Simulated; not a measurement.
# Rh3C, LDA: a self-consistent calculation at fixed positions

Program: an electronic-structure code (development build), plane waves with its own PAW datasets. The cell is a known structure type with other elements put in, at an estimated volume. It was generated, and needn't be a real material.

## Input

Lengths are in Å, energies in eV and positions fractional. Keys for the starting density, mixing and convergence are left out.

```yaml
crystal:
  lattice:
    - [3.59491684, 0.0, 0.0]
    - [0.0, 3.59491684, 0.0]
    - [0.0, 0.0, 3.59491684]
  atoms:
    - { symbol: Rh, position: [0.0, 0.5, 0.5], spin: 1, spin_axis: [0.46705, 0.77348, -0.42847] }
    - { symbol: Rh, position: [0.5, 0.0, 0.5], spin: 1, spin_axis: [-0.34892, -0.41942, -0.83806] }
    - { symbol: Rh, position: [0.5, 0.5, 0.0], spin: 1, spin_axis: [-0.22789, 0.64453, 0.72983] }
    - { symbol: C, position: [0.0, 0.0, 0.0] }
kpoints:
  mp_grid: { grid: [5, 5, 5], shift: [0.0, 0.0, 0.0] }
magnetization:
  noncollinear: true
  spin_orbit: false
scf:
  occupations: { method: gaussian, width: 0.1665 }
hamiltonian:
  pseudopotentials: { kind: paw }
  xc: lda
basis:
  ecutwfc: 420
```

## Result

- Free energy: -19074.1448 eV per cell, -4768.5362 eV per atom (its zero depends on the PAW datasets)
- Energy extrapolated to zero smearing: -19074.1221 eV per cell
- Valence electrons: 55
- k-points at the start of the run: 27
- Spin: spinor wavefunctions, with every site's spin moment under 0.01 μB

Electrons near each atom are the smooth valence density's integral over a sphere (radii in Å: Rh 1.40, C 1.06). The spheres may overlap, only waves up to 11 Å⁻¹ are summed, and the values aren't ionic charges.

| Atom | Electrons |
|---|---|
| Rh 1 | 16.69 |
| Rh 2 | 16.69 |
| Rh 3 | 16.69 |
| C 4 | 3.30 |

Long-wave Fourier components of the smooth valence density, as its integral over the cell times exp(-iG·r), in electrons:

| h k l | d, Å | Re | Im |
|---|---|---|---|
| 0 0 1 | 3.595 | -9.53 | 0.00 |
| 0 1 0 | 3.595 | -9.53 | 0.00 |
| 1 0 0 | 3.595 | -9.53 | 0.00 |
| 0 1 1 | 2.542 | -7.34 | 0.00 |
| 0 1 -1 | 2.542 | -7.34 | 0.00 |
| 1 0 1 | 2.542 | -7.34 | 0.00 |
| 1 0 -1 | 2.542 | -7.34 | 0.00 |
| 1 1 0 | 2.542 | -7.34 | 0.00 |
| 1 -1 0 | 2.542 | -7.34 | 0.00 |
| 1 1 1 | 2.075 | 22.3 | 0.00 |
| 1 1 -1 | 2.075 | 22.3 | 0.00 |
| 1 -1 1 | 2.075 | 22.3 | 0.00 |
| 1 -1 -1 | 2.075 | 22.3 | 0.00 |
| 0 0 2 | 1.798 | 17.5 | 0.00 |

This state isn't known to be the ground state.
